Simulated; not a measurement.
# TiO, PBE: a self-consistent calculation at fixed positions

Program: an electronic-structure code (development build), plane waves with its own PAW datasets. The cell is a known structure type with other elements put in, at an estimated volume. It was generated, and needn't be a real material.

## Input

Lengths are in Å, energies in eV and positions fractional. Keys for the starting density, mixing and convergence are left out.

```yaml
crystal:
  lattice:
    - [0.0, 2.30090451, 2.30090451]
    - [2.30090451, 0.0, 2.30090451]
    - [2.30090451, 2.30090451, 0.0]
  atoms:
    - { symbol: Ti, position: [0.0, 0.0, 0.0], spin: 2.0 }
    - { symbol: O, position: [0.5, 0.5, 0.5] }
kpoints:
  mp_grid: { grid: [7, 7, 7], shift: [0.0, 0.0, 0.0] }
magnetization:
  spin_polarized: true
scf:
  occupations: { method: fermi_dirac }
hamiltonian:
  pseudopotentials: { kind: paw }
  xc: pbe
basis:
  ecutwfc: 420
```

## Result

- Free energy: -3068.6947 eV per cell, -1534.3474 eV per atom (its zero depends on the PAW datasets)
- Energy extrapolated to zero smearing: -3068.6716 eV per cell
- Valence electrons: 18
- k-points at the start of the run: 20
- Spin: collinear, with every site's spin moment under 0.01 μB

Electrons near each atom are the smooth valence density's integral over a sphere (radii in Å: Ti 1.40, O 0.95). The spheres may overlap, only waves up to 11 Å⁻¹ are summed, and the values aren't ionic charges.

| Atom | Electrons |
|---|---|
| Ti 1 | 10.80 |
| O 2 | 5.63 |

Long-wave Fourier components of the smooth valence density, as its integral over the cell times exp(-iG·r), in electrons:

| h k l | d, Å | Re | Im |
|---|---|---|---|
| 0 1 0 | 2.657 | 2.52 | 0.00 |
| 1 0 0 | 2.657 | 2.52 | 0.00 |
| 1 1 1 | 2.657 | 2.52 | 0.00 |
| 0 0 1 | 2.657 | 2.52 | 0.00 |
| 0 1 1 | 2.301 | 9.27 | 0.00 |
| 1 0 1 | 2.301 | 9.27 | 0.00 |
| 1 1 0 | 2.301 | 9.27 | 0.00 |
| 1 -1 0 | 1.627 | 5.66 | 0.00 |
| 0 1 -1 | 1.627 | 5.66 | 0.00 |
| 1 0 -1 | 1.627 | 5.66 | 0.00 |
| 1 1 2 | 1.627 | 5.66 | 0.00 |
| 1 2 1 | 1.627 | 5.66 | 0.00 |
| 2 1 1 | 1.627 | 5.66 | 0.00 |
| 0 2 1 | 1.387 | 1.05 | 0.00 |

This state isn't known to be the ground state.
